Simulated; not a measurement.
# Zr2Fe, HSE06: a self-consistent calculation at fixed positions

Program: an electronic-structure code (development build), plane waves with its own PAW datasets. The cell is a known structure type with other elements put in, at an estimated volume. It was generated, and needn't be a real material.

## Input

Lengths are in Å, energies in eV and positions fractional. Keys for the starting density, mixing and convergence are left out.

```yaml
crystal:
  lattice:
    - [0.0, 3.071541, 0.0]
    - [3.071541, 0.0, 0.0]
    - [1.53577, 1.53577, -5.394602]
  atoms:
    - { symbol: Zr, position: [0.34, 0.34, 0.32], spin: 0.0 }
    - { symbol: Zr, position: [0.66, 0.66, 0.68], spin: 0.0 }
    - { symbol: Fe, position: [0.0, 0.0, 0.0], spin: 4.0 }
kpoints:
  mp_grid: { grid: [6, 6, 4], shift: [0, 0, 0] }
magnetization:
  spin_polarized: true
scf:
  occupations: { method: fermi_dirac }
hamiltonian:
  pseudopotentials: { kind: paw }
  xc: hse06
basis:
  ecutwfc: 420
```

## Result

- Free energy: -12850.4635 eV per cell, -4283.4878 eV per atom (its zero depends on the PAW datasets)
- Energy extrapolated to zero smearing: -12850.4400 eV per cell
- Valence electrons: 40
- k-points at the start of the run: 47
- Spin: collinear
- Total spin moment of the cell: about 2.4 μB

Electrons near each atom are the smooth valence density's integral over a sphere (radii in Å: Zr 1.40, Fe 1.40). The spheres may overlap, only waves up to 11 Å⁻¹ are summed, and the values aren't ionic charges. The spin moments are the program's own, from other spheres that don't overlap.

| Atom | Electrons | Spin moment, μB |
|---|---|---|
| Zr 1 | 10.34 | -0.09 |
| Zr 2 | 10.34 | -0.09 |
| Fe 3 | 15.72 | 2.72 |

Long-wave Fourier components of the smooth valence density, as the integral over the cell of the density times exp(-iG·r), in electrons:

| h k l | d, Å | Re | Im |
|---|---|---|---|
| 0 0 1 | 5.395 | 6.22 | 0.00 |
| 0 1 0 | 2.954 | 5.09 | 0.00 |
| 0 1 1 | 2.954 | 5.15 | 0.00 |
| 1 0 0 | 2.954 | 5.15 | 0.00 |
| 1 0 1 | 2.954 | 5.15 | 0.00 |
| 0 0 2 | 2.697 | 4.13 | 0.00 |
| 0 1 2 | 2.336 | 17.9 | 0.00 |
| 0 1 -1 | 2.336 | 17.8 | 0.00 |
| 1 0 2 | 2.336 | 17.8 | 0.00 |
| 1 0 -1 | 2.336 | 17.8 | 0.00 |
| 1 1 1 | 2.172 | 16.4 | 0.00 |
| 1 -1 0 | 2.172 | 16.4 | 0.00 |
| 1 1 0 | 2.015 | 5.75 | 0.00 |
| 1 1 2 | 2.015 | 5.76 | 0.00 |

This state isn't known to be the ground state.
